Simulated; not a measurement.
# Al7P8, r2SCAN: a self-consistent calculation at fixed positions

Program: an electronic-structure code (development build), plane waves with its own PAW datasets. The cell is a crystal's, with a point defect. It was generated, and needn't be a real material.

## Input

Lengths are in Å, energies in eV and positions fractional. Keys for the starting density, mixing and convergence are left out.

```yaml
crystal:
  lattice:
    - [0.0, 5.43530304, 5.43530304]
    - [5.43530304, 0.0, 5.43530304]
    - [5.43530304, 5.43530304, 0.0]
  atoms:
    - { symbol: Al, position: [0.0, 0.0, 0.5] }
    - { symbol: Al, position: [0.0, 0.5, 0.0] }
    - { symbol: Al, position: [0.0, 0.5, 0.5] }
    - { symbol: Al, position: [0.5, 0.0, 0.0] }
    - { symbol: Al, position: [0.5, 0.0, 0.5] }
    - { symbol: Al, position: [0.5, 0.5, 0.0] }
    - { symbol: Al, position: [0.5, 0.5, 0.5] }
    - { symbol: P, position: [0.125, 0.125, 0.125], spin: 0.25 }
    - { symbol: P, position: [0.125, 0.125, 0.625], spin: 0.25 }
    - { symbol: P, position: [0.125, 0.625, 0.125], spin: 0.25 }
    - { symbol: P, position: [0.125, 0.625, 0.625] }
    - { symbol: P, position: [0.625, 0.125, 0.125], spin: 0.25 }
    - { symbol: P, position: [0.625, 0.125, 0.625] }
    - { symbol: P, position: [0.625, 0.625, 0.125] }
    - { symbol: P, position: [0.625, 0.625, 0.625] }
kpoints:
  mp_grid: { grid: [3, 3, 3], shift: [0.0, 0.0, 0.0] }
magnetization:
  spin_polarized: true
scf:
  occupations: { method: gaussian, width: 0.0164 }
hamiltonian:
  pseudopotentials: { kind: paw }
  xc: r2scan
basis:
  ecutwfc: 500
total_charge: -2
```

## Result

- Free energy: -9852.7072 eV per cell, -656.8471 eV per atom (its zero depends on the PAW datasets)
- Energy extrapolated to zero smearing: -9852.7063 eV per cell
- Valence electrons: 63
- k-points at the start of the run: 4
- Spin: collinear
- Total spin moment of the cell: about 1.0 μB

Electrons near each atom are the smooth valence density's integral over a sphere (radii in Å: Al 1.40, P 1.39). The spheres may overlap, only waves up to 11 Å⁻¹ are summed, and the values aren't ionic charges. The spin moments are the program's own, from other spheres that don't overlap.

| Atom | Electrons | Spin moment, μB |
|---|---|---|
| Al 1 | 2.41 | 0.00 |
| Al 2 | 2.41 | 0.00 |
| Al 3 | 2.41 | 0.00 |
| Al 4 | 2.41 | 0.00 |
| Al 5 | 2.41 | 0.00 |
| Al 6 | 2.41 | 0.00 |
| Al 7 | 2.40 | 0.00 |
| P 8 | 4.69 | 0.14 |
| P 9 | 4.69 | 0.14 |
| P 10 | 4.69 | 0.14 |
| P 11 | 4.89 | 0.00 |
| P 12 | 4.69 | 0.14 |
| P 13 | 4.89 | 0.00 |
| P 14 | 4.89 | 0.00 |
| P 15 | 4.89 | 0.00 |

Long-wave Fourier components of the smooth valence density, as its integral over the cell times exp(-iG·r), in electrons:

| h k l | d, Å | Re | Im |
|---|---|---|---|
| 0 0 1 | 6.276 | -1.77 | -0.19 |
| 0 1 0 | 6.276 | -1.77 | -0.19 |
| 1 0 0 | 6.276 | -1.77 | -0.19 |
| 1 1 1 | 6.276 | -1.77 | 0.19 |
| 0 1 1 | 5.435 | -1.75 | 0.00 |
| 1 0 1 | 5.435 | -1.75 | 0.00 |
| 1 1 0 | 5.435 | -1.75 | 0.00 |
| 1 2 1 | 3.843 | -0.89 | 0.00 |
| 2 1 1 | 3.843 | -0.89 | 0.00 |
| 0 1 -1 | 3.843 | -0.89 | 0.00 |
| 1 0 -1 | 3.843 | -0.89 | 0.00 |
| 1 1 2 | 3.843 | -0.89 | 0.00 |
| 1 -1 0 | 3.843 | -0.89 | 0.00 |
| 0 1 2 | 3.278 | -0.62 | 0.11 |

This state isn't known to be the ground state.
